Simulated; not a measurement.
# TeNi3O6, a composed functional: a self-consistent calculation at fixed positions

Program: an electronic-structure code (development build), plane waves with its own PAW datasets. The cell is strained, with displaced atoms. It was generated, and needn't be a real material.

## Input

Lengths are in Å, energies in eV and positions fractional. Keys for the starting density, mixing and convergence are left out.

```yaml
crystal:
  lattice:
    - [5.435686, -0.089132, -0.02755]
    - [-2.795034, 4.470711, -0.060308]
    - [-2.768327, 1.443087, 4.674258]
  atoms:
    - { symbol: Te, position: [0.196652, 0.872369, 0.437658] }
    - { symbol: Ni, position: [0.658299, 0.397534, 0.928298] }
    - { symbol: Ni, position: [0.3445, 0.642173, 0.04925] }
    - { symbol: O, position: [0.415006, 0.233912, 0.24518] }
    - { symbol: O, position: [0.7391, 0.914922, 0.253824] }
    - { symbol: O, position: [0.057515, 0.553484, 0.244746] }
    - { symbol: Ni, position: [0.896432, 0.139139, 0.59093] }
    - { symbol: O, position: [0.568932, 0.76997, 0.739147] }
    - { symbol: O, position: [0.269459, 0.082564, 0.739819] }
    - { symbol: O, position: [0.954484, 0.435859, 0.769668] }
kpoints:
  mp_grid: { grid: [4, 4, 4], shift: [0.0, 0.0, 0.0] }
magnetization:
  spin_polarized: true
scf:
  occupations: { method: tetrahedron }
hamiltonian:
  pseudopotentials: { kind: paw }
  xc:
    exchange: { pbe: { weight: 1.0, kappa: 0.521, mu: 0.1466 } }
    correlation: lda
basis:
  ecutwfc: 420
```

## Result

- Free energy: -27884.5346 eV per cell, -2788.4535 eV per atom (its zero depends on the PAW datasets)
- Valence electrons: 106
- k-points at the start of the run: 36
- Spin: collinear
- Total spin moment of the cell: about 2.0 μB

Electrons near each atom are the smooth valence density's integral over a sphere (radii in Å: Te 1.40, Ni 1.38, O 0.95). The spheres may overlap, only waves up to 11 Å⁻¹ are summed, and the values aren't ionic charges. The spin moments are the program's own, from other spheres that don't overlap.

| Atom | Electrons | Spin moment, μB |
|---|---|---|
| Te 1 | 14.70 | 0.00 |
| Ni 2 | 17.58 | 1.37 |
| Ni 3 | 17.72 | 1.35 |
| O 4 | 5.82 | 0.05 |
| O 5 | 5.55 | 0.04 |
| O 6 | 5.67 | 0.06 |
| Ni 7 | 17.67 | -1.23 |
| O 8 | 5.70 | 0.08 |
| O 9 | 5.64 | 0.06 |
| O 10 | 5.59 | 0.11 |

Long-wave Fourier components of the smooth valence density, as its integral over the cell times exp(-iG·r), in electrons:

| h k l | d, Å | Re | Im |
|---|---|---|---|
| 0 0 1 | 4.683 | 4.76 | 5.85 |
| 1 -1 -1 | 4.448 | -0.20 | -5.64 |
| 1 0 0 | 4.304 | -1.21 | -2.32 |
| 0 1 0 | 4.259 | -3.47 | -0.94 |
| 1 -1 0 | 3.922 | -11.9 | 5.23 |
| 1 0 -1 | 3.873 | -11.7 | -2.10 |
| 0 1 1 | 3.687 | -20.1 | 4.95 |
| 1 -1 -2 | 2.803 | -38.7 | 4.27 |
| 0 1 -1 | 2.796 | -43.7 | 4.32 |
| 1 0 1 | 2.748 | -37.1 | 3.76 |
| 2 -1 -1 | 2.716 | 34.2 | -8.21 |
| 1 -2 -1 | 2.629 | 34.9 | 1.75 |
| 1 1 0 | 2.555 | 28.2 | -9.31 |
| 1 0 -2 | 2.421 | -0.51 | 3.57 |

This state isn't known to be the ground state.
